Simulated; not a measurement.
# I6Ir2, a composed functional: a self-consistent calculation at fixed positions

Program: an electronic-structure code (development build), plane waves with its own PAW datasets. The cell is a known structure type with other elements put in, at an estimated volume. It was generated, and needn't be a real material.

## Input

Lengths are in Å, energies in eV and positions fractional. Keys for the starting density, mixing and convergence are left out.

```yaml
crystal:
  lattice:
    - [6.924086, 0.0, 0.0]
    - [3.462043, -6.033847, 0.0]
    - [2.234051, 0.0, -6.600204]
  atoms:
    - { symbol: I, position: [0.419, 0.656, 0.228] }
    - { symbol: I, position: [0.925, 0.656, 0.772] }
    - { symbol: I, position: [0.581, 0.344, 0.772] }
    - { symbol: I, position: [0.075, 0.344, 0.228] }
    - { symbol: Ir, position: [0.167, 0.666, 0.0] }
    - { symbol: Ir, position: [0.833, 0.334, 0.0] }
    - { symbol: I, position: [0.233, 0.0, 0.774] }
    - { symbol: I, position: [0.767, 0.0, 0.226] }
kpoints:
  mp_grid: { grid: [3, 3, 3], shift: [0.0, 0.5, 0.5] }
magnetization:
  spin_polarized: false
scf:
  occupations: { method: fermi_dirac }
  lower_state_search: "off"
hamiltonian:
  pseudopotentials: { kind: paw }
  xc: { exchange: pbe, correlation: pbe }
basis:
  ecutwfc: 420
```

## Result

- Free energy: -68948.9819 eV per cell, -8618.6227 eV per atom (its zero depends on the PAW datasets)
- Energy extrapolated to zero smearing: -68948.9797 eV per cell
- Valence electrons: 136
- k-points at the start of the run: 10
- Spin: not polarised

Electrons near each atom are the smooth valence density's integral over a sphere (radii in Å: I 1.40, Ir 1.40). The spheres may overlap, only waves up to 11 Å⁻¹ are summed, and the values aren't ionic charges.

| Atom | Electrons |
|---|---|
| I 1 | 15.08 |
| I 2 | 15.08 |
| I 3 | 15.08 |
| I 4 | 15.08 |
| Ir 5 | 15.86 |
| Ir 6 | 15.86 |
| I 7 | 15.07 |
| I 8 | 15.07 |

Long-wave Fourier components of the smooth valence density, as its integral over the cell times exp(-iG·r), in electrons:

| h k l | d, Å | Re | Im |
|---|---|---|---|
| 0 0 1 | 6.600 | 42.9 | 0.00 |
| 0 1 0 | 6.034 | -18.1 | 0.00 |
| 1 0 0 | 5.763 | 18.0 | 0.00 |
| 1 1 0 | 5.763 | 18.0 | 0.00 |
| 1 0 1 | 5.113 | 15.7 | 0.00 |
| 1 1 1 | 5.113 | 15.7 | 0.00 |
| 0 1 1 | 4.453 | -13.2 | 0.00 |
| 0 1 -1 | 4.453 | -13.2 | 0.00 |
| 1 0 -1 | 3.838 | 11.1 | 0.00 |
| 1 1 -1 | 3.838 | 11.1 | 0.00 |
| 1 2 0 | 3.429 | -20.8 | 0.00 |
| 1 -1 0 | 3.429 | -20.8 | 0.00 |
| 2 1 1 | 3.404 | 15.9 | 0.00 |
| 0 0 2 | 3.300 | -40.9 | 0.00 |

This state isn't known to be the ground state.
